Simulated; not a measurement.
# Eu2Cl2O4H4, a composed functional: a self-consistent calculation at fixed positions

Program: an electronic-structure code (development build), plane waves with its own PAW datasets. The cell is strained, with displaced atoms. It was generated, and needn't be a real material.

## Input

Lengths are in Å, energies in eV and positions fractional. Keys for the starting density, mixing and convergence are left out.

```yaml
crystal:
  lattice:
    - [6.237245, 0.034678, -0.045545]
    - [0.02129, 3.659513, -0.0721]
    - [-2.606152, -0.13318, 6.235729]
  atoms:
    - { symbol: Eu, position: [0.310012, 0.23734, 0.133396] }
    - { symbol: Eu, position: [0.700135, 0.718315, 0.864103] }
    - { symbol: Cl, position: [0.236641, 0.759322, 0.432846] }
    - { symbol: Cl, position: [0.762263, 0.254839, 0.572207] }
    - { symbol: O, position: [0.097102, 0.755182, 0.925862] }
    - { symbol: O, position: [0.900417, 0.239364, 0.078283] }
    - { symbol: O, position: [0.575365, 0.763778, 0.156104] }
    - { symbol: O, position: [0.43626, 0.242051, 0.840912] }
    - { symbol: H, position: [0.057112, 0.752669, 0.771608] }
    - { symbol: H, position: [0.9429, 0.247418, 0.235281] }
    - { symbol: H, position: [0.688632, 0.729105, 0.303477] }
    - { symbol: H, position: [0.304726, 0.239907, 0.680758] }
kpoints:
  mp_grid: { grid: [3, 5, 3], shift: [0.5, 0.5, 0.0] }
magnetization:
  spin_polarized: false
scf:
  occupations: { method: fermi_dirac, width: 0.0622 }
  lower_state_search: standard
hamiltonian:
  pseudopotentials: { kind: paw }
  xc: { exchange: r2scan, correlation: pbesol }
basis:
  ecutwfc: 500
```

## Result

- Free energy: -22101.3354 eV per cell, -1841.7779 eV per atom (its zero depends on the PAW datasets)
- Energy extrapolated to zero smearing: -22101.3354 eV per cell
- Valence electrons: 76
- k-points at the start of the run: 23
- Spin: not polarised

Electrons near each atom are the smooth valence density's integral over a sphere (radii in Å: Eu 1.40, Cl 1.28, O 0.95, H 0.66). The spheres may overlap, only waves up to 11 Å⁻¹ are summed, and the values aren't ionic charges.

| Atom | Electrons |
|---|---|
| Eu 1 | 14.62 |
| Eu 2 | 14.66 |
| Cl 3 | 6.30 |
| Cl 4 | 6.32 |
| O 5 | 5.94 |
| O 6 | 5.92 |
| O 7 | 5.91 |
| O 8 | 5.83 |
| H 9 | 1.04 |
| H 10 | 1.01 |
| H 11 | 1.02 |
| H 12 | 0.83 |

Long-wave Fourier components of the smooth valence density, as its integral over the cell times exp(-iG·r), in electrons:

| h k l | d, Å | Re | Im |
|---|---|---|---|
| 0 0 1 | 6.213 | 24.1 | 0.22 |
| 1 0 0 | 5.737 | -8.62 | 0.75 |
| 1 0 -1 | 5.401 | 11.1 | 0.16 |
| 0 1 0 | 3.657 | -0.03 | -0.17 |
| 1 0 1 | 3.574 | -14.4 | 0.60 |
| 1 0 -2 | 3.334 | 14.0 | -1.30 |
| 0 1 -1 | 3.207 | 8.04 | 2.32 |
| 2 0 -1 | 3.110 | -3.94 | 0.74 |
| 0 0 2 | 3.107 | 2.28 | -0.45 |
| 0 1 1 | 3.100 | -8.02 | -2.38 |
| 1 -1 0 | 3.090 | 10.1 | -3.60 |
| 1 1 0 | 3.078 | -9.76 | -1.94 |
| 1 1 -1 | 3.070 | -9.86 | -1.46 |
| 1 -1 -1 | 2.988 | 7.61 | -2.23 |

This state isn't known to be the ground state.
